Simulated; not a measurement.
# Cs4In2Cl12Ag2, r2SCAN: a self-consistent calculation at fixed positions

Program: an electronic-structure code (development build), plane waves with its own PAW datasets. The cell is a crystal's, with a point defect. It was generated, and needn't be a real material.

## Input

Lengths are in Å, energies in eV and positions fractional. Keys for the starting density, mixing and convergence are left out.

```yaml
crystal:
  lattice:
    - [-5.229018, 0.011608, 5.156516]
    - [5.317992, 0.030416, 5.24549]
    - [0.018808, 10.478842, 0.042023]
  atoms:
    - { symbol: Cs, position: [0.005345, 0.505421, 0.242803] }
    - { symbol: Cs, position: [0.504762, 0.999112, 0.74829] }
    - { symbol: Cs, position: [0.988597, 0.49849, 0.761885] }
    - { symbol: Cs, position: [0.505199, 0.983391, 0.26406] }
    - { symbol: In, position: [0.002302, 0.997391, 0.010461] }
    - { symbol: In, position: [0.517033, 0.498962, 0.501136] }
    - { symbol: Cl, position: [0.997021, 0.998519, 0.498078] }
    - { symbol: Ag, position: [0.530944, 0.487917, 0.998923] }
    - { symbol: Cl, position: [0.258723, 0.742165, 0.5063] }
    - { symbol: Cl, position: [0.770216, 0.219908, 0.008629] }
    - { symbol: Cl, position: [0.987836, 0.991037, 0.235497] }
    - { symbol: Cl, position: [0.495024, 0.492894, 0.738919] }
    - { symbol: Cl, position: [0.261315, 0.769724, 0.99605] }
    - { symbol: Cl, position: [0.7478, 0.279746, 0.503595] }
    - { symbol: Ag, position: [0.021411, 0.997869, 0.760233] }
    - { symbol: Cl, position: [0.510463, 0.500363, 0.254317] }
    - { symbol: Cl, position: [0.259401, 0.230537, 0.991907] }
    - { symbol: Cl, position: [0.762319, 0.73299, 0.499219] }
    - { symbol: Cl, position: [0.264943, 0.265529, 0.498767] }
    - { symbol: Cl, position: [0.772484, 0.758648, 0.00783] }
kpoints:
  mp_grid: { grid: [3, 3, 2], shift: [0.5, 0.5, 0.5] }
magnetization:
  spin_polarized: false
scf:
  occupations: { method: fermi_dirac }
  lower_state_search: "off"
hamiltonian:
  pseudopotentials: { kind: paw }
  xc: r2scan
total_charge: 1
basis:
  ecutwfc: 500
```

## Result

- Free energy: -62209.7899 eV per cell, -3110.4895 eV per atom (its zero depends on the PAW datasets)
- Energy extrapolated to zero smearing: -62209.7274 eV per cell
- Valence electrons: 183
- k-points at the start of the run: 9
- Spin: not polarised

Electrons near each atom are the smooth valence density's integral over a sphere (radii in Å: Cs 1.40, In 1.40, Cl 1.28, Ag 1.40). The spheres may overlap, only waves up to 11 Å⁻¹ are summed, and the values aren't ionic charges.

| Atom | Electrons |
|---|---|
| Cs 1 | 6.67 |
| Cs 2 | 6.66 |
| Cs 3 | 6.66 |
| Cs 4 | 6.67 |
| In 5 | 11.55 |
| In 6 | 11.41 |
| Cl 7 | 6.03 |
| Ag 8 | 17.81 |
| Cl 9 | 6.16 |
| Cl 10 | 6.25 |
| Cl 11 | 6.27 |
| Cl 12 | 6.24 |
| Cl 13 | 6.18 |
| Cl 14 | 6.24 |
| Ag 15 | 17.81 |
| Cl 16 | 6.22 |
| Cl 17 | 6.19 |
| Cl 18 | 6.19 |
| Cl 19 | 6.18 |
| Cl 20 | 6.24 |

Long-wave Fourier components of the smooth valence density, as its integral over the cell times exp(-iG·r), in electrons:

| h k l | d, Å | Re | Im |
|---|---|---|---|
| 0 0 1 | 10.479 | 12.7 | 10.9 |
| 0 1 0 | 7.469 | 0.11 | 0.34 |
| 1 0 0 | 7.343 | 0.34 | 3.47 |
| 0 1 1 | 6.106 | 6.78 | 8.83 |
| 0 1 -1 | 6.059 | 4.05 | -10.9 |
| 1 0 1 | 6.023 | 7.96 | 11.1 |
| 1 0 -1 | 6.004 | 0.49 | -7.87 |
| 1 -1 0 | 5.273 | 51.2 | -9.48 |
| 0 0 2 | 5.239 | 30.8 | -0.17 |
| 1 1 0 | 5.200 | 51.4 | -4.43 |
| 1 -1 -1 | 4.717 | 7.85 | -11.7 |
| 1 -1 1 | 4.704 | 14.2 | 7.18 |
| 1 1 1 | 4.673 | 13.6 | 9.06 |
| 1 1 -1 | 4.643 | 9.02 | -11.0 |

This state isn't known to be the ground state.
